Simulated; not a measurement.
# Ba2CaTeO6, r2SCAN: a self-consistent calculation at fixed positions

Program: an electronic-structure code (development build), plane waves with its own PAW datasets. The cell matches entry 2311579 of the Crystallography Open Database, at 1.016 times its volume per atom.

## Input

Lengths are in Å, energies in eV and positions fractional. Keys for the starting density, mixing and convergence are left out.

```yaml
crystal:
  lattice:
    - [0.0, 4.19889538, 4.19889538]
    - [4.19889538, 0.0, 4.19889538]
    - [4.19889538, 4.19889538, 0.0]
  atoms:
    - { symbol: Ba, position: [0.25, 0.25, 0.25] }
    - { symbol: Ba, position: [0.75, 0.75, 0.75] }
    - { symbol: Ca, position: [0.0, 0.0, 0.0] }
    - { symbol: Te, position: [0.5, 0.5, 0.5] }
    - { symbol: O, position: [0.731, 0.269, 0.269] }
    - { symbol: O, position: [0.269, 0.731, 0.269] }
    - { symbol: O, position: [0.269, 0.731, 0.731] }
    - { symbol: O, position: [0.731, 0.269, 0.731] }
    - { symbol: O, position: [0.269, 0.269, 0.731] }
    - { symbol: O, position: [0.731, 0.731, 0.269] }
kpoints:
  mp_grid: { grid: [4, 4, 4], shift: [0.0, 0.0, 0.0] }
magnetization:
  spin_polarized: false
scf:
  occupations: { method: fermi_dirac }
  lower_state_search: "off"
hamiltonian:
  pseudopotentials: { kind: paw }
  xc: r2scan
basis:
  ecutwfc: 500
```

## Result

- Free energy: -24167.6000 eV per cell, -2416.7600 eV per atom (its zero depends on the PAW datasets)
- Energy extrapolated to zero smearing: -24167.6000 eV per cell
- Valence electrons: 82
- k-points at the start of the run: 8
- Spin: not polarised

Electrons near each atom are the smooth valence density's integral over a sphere (radii in Å: Ba 1.40, Ca 1.40, Te 1.40, O 0.95). The spheres may overlap, only waves up to 11 Å⁻¹ are summed, and the values aren't ionic charges.

| Atom | Electrons |
|---|---|
| Ba 1 | 7.34 |
| Ba 2 | 7.34 |
| Ca 3 | 8.77 |
| Te 4 | 15.23 |
| O 5 | 5.77 |
| O 6 | 5.77 |
| O 7 | 5.77 |
| O 8 | 5.77 |
| O 9 | 5.77 |
| O 10 | 5.77 |

Long-wave Fourier components of the smooth valence density, as its integral over the cell times exp(-iG·r), in electrons:

| h k l | d, Å | Re | Im |
|---|---|---|---|
| 0 0 1 | 4.848 | -8.59 | 0.00 |
| 0 1 0 | 4.848 | -8.59 | 0.00 |
| 1 0 0 | 4.848 | -8.59 | 0.00 |
| 1 1 1 | 4.848 | -8.59 | 0.00 |
| 0 1 1 | 4.199 | 18.5 | 0.00 |
| 1 0 1 | 4.199 | 18.5 | 0.00 |
| 1 1 0 | 4.199 | 18.5 | 0.00 |
| 0 1 -1 | 2.969 | 12.7 | 0.00 |
| 1 0 -1 | 2.969 | 12.7 | 0.00 |
| 1 1 2 | 2.969 | 12.7 | 0.00 |
| 1 2 1 | 2.969 | 12.7 | 0.00 |
| 1 -1 0 | 2.969 | 12.7 | 0.00 |
| 2 1 1 | 2.969 | 12.7 | 0.00 |
| 0 1 2 | 2.532 | -2.10 | 0.00 |

This state isn't known to be the ground state.
